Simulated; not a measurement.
# Ba2S6Ta2, a composed functional: a self-consistent calculation at fixed positions

Program: an electronic-structure code (development build), plane waves with its own PAW datasets. The cell is a crystal's, with a point defect. It was generated, and needn't be a real material.

## Input

Lengths are in Å, energies in eV and positions fractional. Keys for the starting density, mixing and convergence are left out.

```yaml
crystal:
  lattice:
    - [6.900856, -0.074339, -0.049832]
    - [-3.514808, 5.963986, -0.012785]
    - [-0.041811, -0.036526, 5.937755]
  atoms:
    - { symbol: Ba, position: [0.330311, 0.656566, 0.744528] }
    - { symbol: Ba, position: [0.700619, 0.35782, 0.231675] }
    - { symbol: S, position: [0.154105, 0.320558, 0.263323] }
    - { symbol: S, position: [0.864268, 0.19314, 0.75665] }
    - { symbol: S, position: [0.668571, 0.861284, 0.264824] }
    - { symbol: S, position: [0.823551, 0.644417, 0.736372] }
    - { symbol: Ta, position: [0.138602, 0.80102, 0.222818] }
    - { symbol: S, position: [0.327161, 0.172808, 0.751249] }
    - { symbol: S, position: [0.008195, 0.978275, 0.028623] }
    - { symbol: Ta, position: [0.999168, 0.989625, 0.519593] }
kpoints:
  mp_grid: { grid: [3, 3, 3], shift: [0.5, 0.5, 0.5] }
magnetization:
  spin_polarized: false
scf:
  occupations: { method: fermi_dirac }
  lower_state_search: "off"
hamiltonian:
  pseudopotentials: { kind: paw }
  xc: { exchange: r2scan, correlation: pbe }
basis:
  ecutwfc: 500
```

## Result

- Free energy: -37252.1726 eV per cell, -3725.2173 eV per atom (its zero depends on the PAW datasets)
- Energy extrapolated to zero smearing: -37252.0533 eV per cell
- Valence electrons: 82
- k-points at the start of the run: 14
- Spin: not polarised

Electrons near each atom are the smooth valence density's integral over a sphere (radii in Å: Ba 1.40, S 1.32, Ta 1.40). The spheres may overlap, only waves up to 11 Å⁻¹ are summed, and the values aren't ionic charges.

| Atom | Electrons |
|---|---|
| Ba 1 | 7.32 |
| Ba 2 | 7.36 |
| S 3 | 5.35 |
| S 4 | 5.36 |
| S 5 | 5.35 |
| S 6 | 5.34 |
| Ta 7 | 11.38 |
| S 8 | 5.37 |
| S 9 | 5.54 |
| Ta 10 | 11.28 |

Long-wave Fourier components of the smooth valence density, as its integral over the cell times exp(-iG·r), in electrons:

| h k l | d, Å | Re | Im |
|---|---|---|---|
| 1 -1 0 | 6.020 | 9.25 | -5.48 |
| 0 0 1 | 5.937 | -4.50 | -5.01 |
| 0 1 0 | 5.925 | 12.3 | 5.89 |
| 1 0 0 | 5.907 | 20.1 | -3.64 |
| 1 -1 -1 | 4.240 | -0.19 | -6.26 |
| 1 0 -1 | 4.227 | -4.44 | 3.10 |
| 0 1 -1 | 4.221 | -7.98 | 2.36 |
| 1 -1 1 | 4.214 | -13.0 | 1.58 |
| 0 1 1 | 4.168 | -1.28 | -1.72 |
| 1 0 1 | 4.149 | -3.95 | -4.84 |
| 1 -2 0 | 3.461 | 7.82 | 1.30 |
| 2 -1 0 | 3.450 | 7.96 | -3.88 |
| 1 1 0 | 3.396 | 15.7 | 0.79 |
| 2 -2 0 | 3.010 | -5.16 | 1.53 |

This state isn't known to be the ground state.
